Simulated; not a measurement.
# Cr4Ni2Sc2, PBE: a self-consistent calculation at fixed positions

Program: an electronic-structure code (development build), plane waves with its own PAW datasets. The cell is a known structure type with other elements put in, at an estimated volume. It was generated, and needn't be a real material.

## Input

Lengths are in Å, energies in eV and positions fractional. Keys for the starting density, mixing and convergence are left out.

```yaml
crystal:
  lattice:
    - [3.78451586, 0.0, 0.0]
    - [1.89225793, -4.47729707, 0.0]
    - [0.0, 0.0, -6.06253709]
  atoms:
    - { symbol: Cr, position: [0.364, 0.272, 0.05] }
    - { symbol: Cr, position: [0.636, 0.728, 0.55] }
    - { symbol: Cr, position: [0.636, 0.728, 0.95] }
    - { symbol: Cr, position: [0.364, 0.272, 0.45] }
    - { symbol: Ni, position: [0.204, 0.592, 0.75] }
    - { symbol: Ni, position: [0.796, 0.408, 0.25] }
    - { symbol: Sc, position: [0.915, 0.17, 0.75] }
    - { symbol: Sc, position: [0.085, 0.83, 0.25] }
kpoints:
  mp_grid: { grid: [5, 4, 3], shift: [0.5, 0.5, 0.0] }
magnetization:
  spin_polarized: false
scf:
  occupations: { method: fermi_dirac }
hamiltonian:
  pseudopotentials: { kind: paw }
  xc: pbe
basis:
  ecutwfc: 420
```

## Result

- Free energy: -29459.5606 eV per cell, -3682.4451 eV per atom (its zero depends on the PAW datasets)
- Energy extrapolated to zero smearing: -29459.3732 eV per cell
- Valence electrons: 114
- k-points at the start of the run: 20
- Spin: not polarised

Electrons near each atom are the smooth valence density's integral over a sphere (radii in Å: Cr 1.40, Ni 1.38, Sc 1.40). The spheres may overlap, only waves up to 11 Å⁻¹ are summed, and the values aren't ionic charges.

| Atom | Electrons |
|---|---|
| Cr 1 | 13.86 |
| Cr 2 | 13.86 |
| Cr 3 | 13.86 |
| Cr 4 | 13.86 |
| Ni 5 | 18.49 |
| Ni 6 | 18.49 |
| Sc 7 | 9.99 |
| Sc 8 | 9.99 |

Long-wave Fourier components of the smooth valence density, as its integral over the cell times exp(-iG·r), in electrons:

| h k l | d, Å | Re | Im |
|---|---|---|---|
| 0 1 0 | 4.477 | -24.6 | 0.00 |
| 0 1 1 | 3.602 | -16.1 | 0.00 |
| 0 1 -1 | 3.602 | 16.1 | 0.00 |
| 1 0 0 | 3.486 | -6.48 | 0.00 |
| 1 1 0 | 3.486 | -6.48 | 0.00 |
| 0 0 2 | 3.031 | -9.57 | 0.00 |
| 1 0 1 | 3.022 | 10.8 | 0.00 |
| 1 0 -1 | 3.022 | -10.8 | 0.00 |
| 1 1 1 | 3.022 | -10.8 | 0.00 |
| 1 1 -1 | 3.022 | 10.8 | 0.00 |
| 0 1 2 | 2.510 | 11.8 | 0.00 |
| 0 1 -2 | 2.510 | 11.8 | 0.00 |
| 1 2 0 | 2.344 | 7.60 | 0.00 |
| 1 -1 0 | 2.344 | 7.60 | 0.00 |

This state isn't known to be the ground state.
